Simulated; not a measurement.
# F6I2MnK, a composed functional: a self-consistent calculation at fixed positions

Program: an electronic-structure code (development build), plane waves with its own PAW datasets. The cell is a known structure type with other elements put in, then strained and with its atoms displaced. It was generated, and needn't be a real material.

## Input

Lengths are in Å, energies in eV and positions fractional. Keys for the starting density, mixing and convergence are left out.

```yaml
crystal:
  lattice:
    - [0.060434, 5.955006, 0.107386]
    - [6.075292, 0.060434, -0.088112]
    - [3.132451, 2.929003, -4.520371]
  atoms:
    - { symbol: F, position: [0.225189, 0.241796, 0.568218] }
    - { symbol: F, position: [0.769458, 0.722632, 0.44569] }
    - { symbol: F, position: [0.19676, 0.199248, 0.989807] }
    - { symbol: F, position: [0.209339, 0.754879, 0.011157] }
    - { symbol: F, position: [0.798125, 0.798395, 0.992611] }
    - { symbol: F, position: [0.824602, 0.221295, 0.983105] }
    - { symbol: I, position: [0.319007, 0.780559, 0.483667] }
    - { symbol: I, position: [0.71111, 0.246745, 0.534519] }
    - { symbol: Mn, position: [0.974507, 0.970843, 0.03747] }
    - { symbol: K, position: [0.541454, 0.507978, 0.991169] }
kpoints:
  mp_grid: { grid: [4, 4, 4], shift: [0.0, 0.5, 0.0] }
magnetization:
  spin_polarized: false
scf:
  occupations: { method: fermi_dirac }
  lower_state_search: "off"
hamiltonian:
  pseudopotentials: { kind: paw }
  xc: { exchange: { rpw86: 0.45, b88: 0.55 }, correlation: pbe }
basis:
  ecutwfc: 420
```

## Result

- Free energy: -25429.7095 eV per cell, -2542.9709 eV per atom (its zero depends on the PAW datasets)
- Energy extrapolated to zero smearing: -25429.4867 eV per cell
- Valence electrons: 100
- k-points at the start of the run: 32
- Spin: not polarised

Electrons near each atom are the smooth valence density's integral over a sphere (radii in Å: F 0.96, I 1.40, Mn 1.40, K 1.40). The spheres may overlap, only waves up to 11 Å⁻¹ are summed, and the values aren't ionic charges.

| Atom | Electrons |
|---|---|
| F 1 | 6.60 |
| F 2 | 6.66 |
| F 3 | 6.70 |
| F 4 | 6.66 |
| F 5 | 6.74 |
| F 6 | 6.75 |
| I 7 | 14.88 |
| I 8 | 14.86 |
| Mn 9 | 16.76 |
| K 10 | 7.94 |

Long-wave Fourier components of the smooth valence density, as its integral over the cell times exp(-iG·r), in electrons:

| h k l | d, Å | Re | Im |
|---|---|---|---|
| 0 1 1 | 5.113 | 19.1 | 0.00 |
| 1 0 0 | 5.057 | 6.96 | 4.15 |
| 0 1 0 | 4.976 | 12.8 | 2.38 |
| 1 0 1 | 4.893 | 21.1 | -0.32 |
| 0 0 1 | 4.526 | 6.22 | 0.42 |
| 1 1 1 | 4.295 | 8.52 | 5.43 |
| 1 -1 0 | 4.207 | 7.06 | -0.43 |
| 1 -1 -1 | 3.154 | 27.1 | 3.54 |
| 1 1 0 | 3.124 | 24.0 | -3.41 |
| 1 1 2 | 3.108 | 28.7 | -9.77 |
| 0 2 1 | 3.036 | 25.3 | -4.19 |
| 1 -1 1 | 3.014 | 25.1 | -0.90 |
| 2 0 1 | 2.976 | 25.0 | -4.81 |
| 0 1 2 | 2.734 | -0.65 | -1.69 |

This state isn't known to be the ground state.
